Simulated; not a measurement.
# N2Zr2Sb, PBE: a self-consistent calculation at fixed positions

Program: an electronic-structure code (development build), plane waves with its own PAW datasets. The cell is a known structure type with other elements put in, then strained and with its atoms displaced. It was generated, and needn't be a real material.

## Input

Lengths are in Å, energies in eV and positions fractional. Keys for the starting density, mixing and convergence are left out.

```yaml
crystal:
  lattice:
    - [-0.075631, 3.830452, -0.01027]
    - [3.743191, -0.075631, -0.066492]
    - [1.939952, 1.893809, -5.802943]
  atoms:
    - { symbol: "N", position: [0.227197, 0.744217, 0.518527] }
    - { symbol: "N", position: [0.739783, 0.233704, 0.520344] }
    - { symbol: Zr, position: [0.31338, 0.36356, 0.312842] }
    - { symbol: Zr, position: [0.666976, 0.714024, 0.679212] }
    - { symbol: Sb, position: [0.995291, 0.010585, 0.98273] }
kpoints:
  mp_grid: { grid: [5, 5, 3], shift: [0.5, 0.5, 0.5] }
magnetization:
  spin_polarized: false
scf:
  occupations: { method: fermi_dirac }
  lower_state_search: "off"
hamiltonian:
  pseudopotentials: { kind: paw }
  xc: pbe
basis:
  ecutwfc: 420
```

## Result

- Free energy: -15624.6522 eV per cell, -3124.9304 eV per atom (its zero depends on the PAW datasets)
- Energy extrapolated to zero smearing: -15624.6060 eV per cell
- Valence electrons: 49
- k-points at the start of the run: 38
- Spin: not polarised

Electrons near each atom are the smooth valence density's integral over a sphere (radii in Å: N 1.02, Zr 1.40, Sb 1.40). The spheres may overlap, only waves up to 11 Å⁻¹ are summed, and the values aren't ionic charges.

| Atom | Electrons |
|---|---|
| N 1 | 4.97 |
| N 2 | 5.08 |
| Zr 3 | 10.09 |
| Zr 4 | 10.65 |
| Sb 5 | 13.17 |

Long-wave Fourier components of the smooth valence density, as its integral over the cell times exp(-iG·r), in electrons:

| h k l | d, Å | Re | Im |
|---|---|---|---|
| 0 0 1 | 5.762 | -4.33 | 2.34 |
| 1 0 1 | 3.640 | 0.74 | 0.59 |
| 1 0 0 | 3.626 | 4.28 | 0.00 |
| 0 1 1 | 3.595 | 1.30 | 2.36 |
| 0 1 0 | 3.519 | 4.28 | 0.95 |
| 0 0 2 | 2.881 | 7.45 | -0.22 |
| 1 -1 0 | 2.730 | 11.7 | 3.76 |
| 0 1 2 | 2.729 | 18.2 | -0.79 |
| 1 0 2 | 2.720 | 18.3 | 3.04 |
| 1 0 -1 | 2.703 | 18.2 | -0.29 |
| 0 1 -1 | 2.632 | 17.1 | -4.06 |
| 1 1 1 | 2.623 | 11.2 | -1.30 |
| 1 -1 -1 | 2.488 | 9.49 | -0.32 |
| 1 -1 1 | 2.447 | 9.41 | -0.18 |

This state isn't known to be the ground state.
